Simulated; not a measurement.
# Mn2F6Cs2, PBE +U: a self-consistent calculation at fixed positions

Program: an electronic-structure code (development build), plane waves with its own PAW datasets. The cell is a known structure type with other elements put in, at an estimated volume. It was generated, and needn't be a real material.

## Input

Lengths are in Å, energies in eV and positions fractional. Keys for the starting density, mixing and convergence are left out.

```yaml
crystal:
  lattice:
    - [0.0, 4.26698602, 4.26698602]
    - [4.26698602, 0.0, 4.26698602]
    - [4.26698602, 4.26698602, 0.0]
  atoms:
    - { symbol: Mn, position: [0.0, 0.0, 0.0], spin: 5.0 }
    - { symbol: Mn, position: [0.5, 0.5, 0.5], spin: -5.0 }
    - { symbol: F, position: [0.75, 0.25, 0.25] }
    - { symbol: F, position: [0.25, 0.75, 0.75] }
    - { symbol: F, position: [0.25, 0.75, 0.25] }
    - { symbol: F, position: [0.75, 0.25, 0.75] }
    - { symbol: F, position: [0.25, 0.25, 0.75] }
    - { symbol: F, position: [0.75, 0.75, 0.25] }
    - { symbol: Cs, position: [0.25, 0.25, 0.25] }
    - { symbol: Cs, position: [0.75, 0.75, 0.75] }
kpoints:
  mp_grid: { grid: [4, 4, 4], shift: [0.0, 0.0, 0.0] }
magnetization:
  spin_polarized: true
scf:
  occupations: { method: gaussian, width: 0.0227 }
hamiltonian:
  pseudopotentials: { kind: paw }
  xc: pbe
  hubbard:
    projectors: all-electron-ortho-atomic
    sites: [{ species: Mn, l: d, u_eff: 5.52 }]
basis:
  ecutwfc: 420
```

## Result

- Free energy: -23996.4923 eV per cell, -2399.6492 eV per atom (its zero depends on the PAW datasets)
- Energy extrapolated to zero smearing: -23996.4923 eV per cell
- Valence electrons: 90
- k-points at the start of the run: 8
- Spin: collinear
- Total spin moment of the cell: about 0.0 μB

Electrons near each atom are the smooth valence density's integral over a sphere (radii in Å: Mn 1.40, F 0.96, Cs 1.40). The spheres may overlap, only waves up to 11 Å⁻¹ are summed, and the values aren't ionic charges. The spin moments are the program's own, from other spheres that don't overlap.

| Atom | Electrons | Spin moment, μB |
|---|---|---|
| Mn 1 | 14.04 | 4.26 |
| Mn 2 | 14.04 | -4.26 |
| F 3 | 6.73 | 0.00 |
| F 4 | 6.73 | 0.00 |
| F 5 | 6.73 | 0.00 |
| F 6 | 6.73 | 0.00 |
| F 7 | 6.73 | 0.00 |
| F 8 | 6.73 | 0.00 |
| Cs 9 | 6.74 | 0.00 |
| Cs 10 | 6.74 | 0.00 |

Long-wave Fourier components of the smooth valence density, as its integral over the cell times exp(-iG·r), in electrons:

| h k l | d, Å | Re | Im |
|---|---|---|---|
| 0 1 1 | 4.267 | 26.5 | 0.00 |
| 1 0 1 | 4.267 | 26.5 | 0.00 |
| 1 1 0 | 4.267 | 26.5 | 0.00 |
| 0 1 -1 | 3.017 | 15.6 | 0.00 |
| 1 0 -1 | 3.017 | 15.6 | 0.00 |
| 1 1 2 | 3.017 | 15.6 | 0.00 |
| 1 2 1 | 3.017 | 15.6 | 0.00 |
| 1 -1 0 | 3.017 | 15.6 | 0.00 |
| 2 1 1 | 3.017 | 15.6 | 0.00 |
| 0 0 2 | 2.463 | -14.6 | 0.00 |
| 0 2 0 | 2.463 | -14.6 | 0.00 |
| 2 0 0 | 2.463 | -14.6 | 0.00 |
| 2 2 2 | 2.463 | -14.6 | 0.00 |
| 0 2 2 | 2.134 | 43.8 | 0.00 |

This state isn't known to be the ground state.
